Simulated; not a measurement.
# CdBr2, PBE: a self-consistent calculation at fixed positions

Program: an electronic-structure code (development build), plane waves with its own PAW datasets. The cell is a known structure type with other elements put in, then strained and with its atoms displaced. It was generated, and needn't be a real material.

## Input

Lengths are in Å, energies in eV and positions fractional. Keys for the starting density, mixing and convergence are left out.

```yaml
crystal:
  lattice:
    - [4.098803, -0.079908, -0.002001]
    - [-2.118603, 3.634984, 0.073244]
    - [0.042947, -2.263823, 6.525756]
  atoms:
    - { symbol: Cd, position: [0.08003, 0.054999, 0.965617] }
    - { symbol: Br, position: [0.27219, 0.510039, 0.775724] }
    - { symbol: Br, position: [0.790196, 0.574774, 0.254403] }
kpoints:
  mp_grid: { grid: [5, 5, 3], shift: [0.5, 0.5, 0.0] }
magnetization:
  spin_polarized: false
scf:
  occupations: { method: fermi_dirac }
  lower_state_search: "off"
hamiltonian:
  pseudopotentials: { kind: paw }
  xc: pbe
basis:
  ecutwfc: 420
```

## Result

- Free energy: -13822.9478 eV per cell, -4607.6493 eV per atom (its zero depends on the PAW datasets)
- Energy extrapolated to zero smearing: -13822.9478 eV per cell
- Valence electrons: 34
- k-points at the start of the run: 38
- Spin: not polarised

Electrons near each atom are the smooth valence density's integral over a sphere (radii in Å: Cd 1.40, Br 1.40). The spheres may overlap, only waves up to 11 Å⁻¹ are summed, and the values aren't ionic charges.

| Atom | Electrons |
|---|---|
| Cd 1 | 18.61 |
| Br 2 | 6.15 |
| Br 3 | 6.00 |

Long-wave Fourier components of the smooth valence density, as its integral over the cell times exp(-iG·r), in electrons:

| h k l | d, Å | Re | Im |
|---|---|---|---|
| 0 0 1 | 6.570 | 18.4 | 3.65 |
| 1 -1 0 | 3.572 | 15.7 | -2.24 |
| 0 1 -1 | 3.508 | 10.4 | -7.47 |
| 1 0 0 | 3.458 | 13.2 | -7.08 |
| 0 1 0 | 3.418 | 6.90 | -3.10 |
| 1 -1 1 | 3.375 | 7.60 | 1.01 |
| 0 0 2 | 3.285 | 6.45 | 7.20 |
| 1 0 -1 | 3.278 | 4.10 | -8.70 |
| 1 -1 -1 | 2.945 | 17.7 | -3.99 |
| 1 0 1 | 2.881 | 17.6 | -5.18 |
| 0 1 -2 | 2.848 | 14.0 | -9.49 |
| 0 1 1 | 2.709 | 12.9 | -1.82 |
| 1 -1 2 | 2.640 | 10.5 | 3.47 |
| 1 0 -2 | 2.592 | 6.28 | -9.72 |

This state isn't known to be the ground state.
